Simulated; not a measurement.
# Au, a composed functional: a self-consistent calculation at fixed positions

Program: an electronic-structure code (development build), plane waves with its own PAW datasets. The system is an isolated atom, molecule or cluster in a periodic box.

## Input

Lengths are in Å, energies in eV and positions fractional. Keys for the starting density, mixing and convergence are left out.

```yaml
crystal:
  lattice:
    - [7.76011, 0.0, 0.0]
    - [0.0, 7.76011, 0.0]
    - [0.0, 0.0, 7.76011]
  atoms:
    - { symbol: Au, position: [0.5, 0.5, 0.5], spin: 1.0 }
kpoints:
  mp_grid: { grid: [1, 1, 1], shift: [0.0, 0.0, 0.0] }
magnetization:
  spin_polarized: true
scf:
  occupations: { method: fermi_dirac }
hamiltonian:
  pseudopotentials: { kind: paw }
  xc: { exchange: r2scan, correlation: pbesol }
basis:
  ecutwfc: 500
```

## Result

- Free energy: -13173.9182 eV per cell, -13173.9182 eV per atom (its zero depends on the PAW datasets)
- Energy extrapolated to zero smearing: -13173.9176 eV per cell
- Valence electrons: 19
- k-points at the start of the run: 1
- Spin: collinear
- Total spin moment of the cell: about 1.0 μB

Electrons near each atom are the smooth valence density's integral over a sphere (radii in Å: Au 1.40). The spheres may overlap, only waves up to 11 Å⁻¹ are summed, and the values aren't ionic charges. The spin moments are the program's own, from other spheres that don't overlap.

| Atom | Electrons | Spin moment, μB |
|---|---|---|
| Au 1 | 17.60 | 0.99 |

Long-wave Fourier components of the smooth valence density, as its integral over the cell times exp(-iG·r), in electrons:

| h k l | d, Å | Re | Im |
|---|---|---|---|
| 0 0 1 | 7.760 | -17.6 | 0.00 |
| 0 1 0 | 7.760 | -17.6 | 0.00 |
| 1 0 0 | 7.760 | -17.6 | 0.00 |
| 0 1 1 | 5.487 | 16.3 | 0.00 |
| 0 1 -1 | 5.487 | 16.3 | 0.00 |
| 1 0 1 | 5.487 | 16.3 | 0.00 |
| 1 0 -1 | 5.487 | 16.3 | 0.00 |
| 1 1 0 | 5.487 | 16.3 | 0.00 |
| 1 -1 0 | 5.487 | 16.3 | 0.00 |
| 1 1 1 | 4.480 | -15.2 | 0.00 |
| 1 1 -1 | 4.480 | -15.2 | 0.00 |
| 1 -1 1 | 4.480 | -15.2 | 0.00 |
| 1 -1 -1 | 4.480 | -15.2 | 0.00 |
| 0 0 2 | 3.880 | 14.2 | 0.00 |

This state isn't known to be the ground state.
